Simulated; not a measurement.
# Be2Se2, r2SCAN: a self-consistent calculation at fixed positions

Program: an electronic-structure code (development build), plane waves with its own PAW datasets. The cell is a slab in vacuum. It was generated, and needn't be a real material.

## Input

Lengths are in Å, energies in eV and positions fractional. Keys for the starting density, mixing and convergence are left out.

```yaml
crystal:
  lattice:
    - [3.591697, 0.0, 0.0]
    - [1.871449, -3.14269, 0.0]
    - [0.0, 0.0, 20.71024493]
  atoms:
    - { symbol: Be, position: [0.11265, 0.113269, 0.41042489] }
    - { symbol: Be, position: [0.44485, 0.430164, 0.55203534] }
    - { symbol: Se, position: [0.468469, 0.438027, 0.4423777] }
    - { symbol: Se, position: [0.821147, 0.751463, 0.58957511] }
kpoints:
  mp_grid: { grid: [6, 6, 1], shift: [0.5, 0.5, 0.0] }
magnetization:
  spin_polarized: false
scf:
  occupations: { method: fermi_dirac }
  lower_state_search: "off"
hamiltonian:
  pseudopotentials: { kind: paw }
  xc: r2scan
efield:
  axis: 3
  dipole_correction: true
  amplitude: 0.116
basis:
  ecutwfc: 500
```

## Result

- Free energy: -11144.8268 eV per cell, -2786.2067 eV per atom (its zero depends on the PAW datasets)
- Energy extrapolated to zero smearing: -11144.8225 eV per cell
- Valence electrons: 36
- k-points at the start of the run: 18
- Spin: not polarised

Electrons near each atom are the smooth valence density's integral over a sphere (radii in Å: Be 1.31, Se 1.40). The spheres may overlap, only waves up to 11 Å⁻¹ are summed, and the values aren't ionic charges.

| Atom | Electrons |
|---|---|
| Be 1 | 1.96 |
| Be 2 | 2.14 |
| Se 3 | 15.28 |
| Se 4 | 15.17 |

Long-wave Fourier components of the smooth valence density, as its integral over the cell times exp(-iG·r), in electrons:

| h k l | d, Å | Re | Im |
|---|---|---|---|
| 0 0 1 | 20.710 | -31.7 | 2.49 |
| 0 0 2 | 10.355 | 20.4 | -3.27 |
| 0 0 3 | 6.903 | -5.82 | 1.43 |
| 0 0 4 | 5.178 | -7.48 | 2.67 |
| 0 0 5 | 4.142 | 16.3 | -7.61 |
| 0 0 6 | 3.452 | -19.4 | 11.5 |
| 1 1 0 | 3.151 | -0.27 | 11.1 |
| 0 1 0 | 3.143 | -10.5 | 6.43 |
| 1 1 1 | 3.115 | -1.42 | -18.5 |
| 1 1 -1 | 3.115 | 0.16 | -1.37 |
| 0 1 1 | 3.107 | 2.19 | -1.63 |
| 0 1 -1 | 3.107 | 17.3 | -8.40 |
| 1 0 0 | 3.086 | -6.23 | 7.38 |
| 1 0 1 | 3.052 | 0.06 | 0.08 |

This state isn't known to be the ground state.
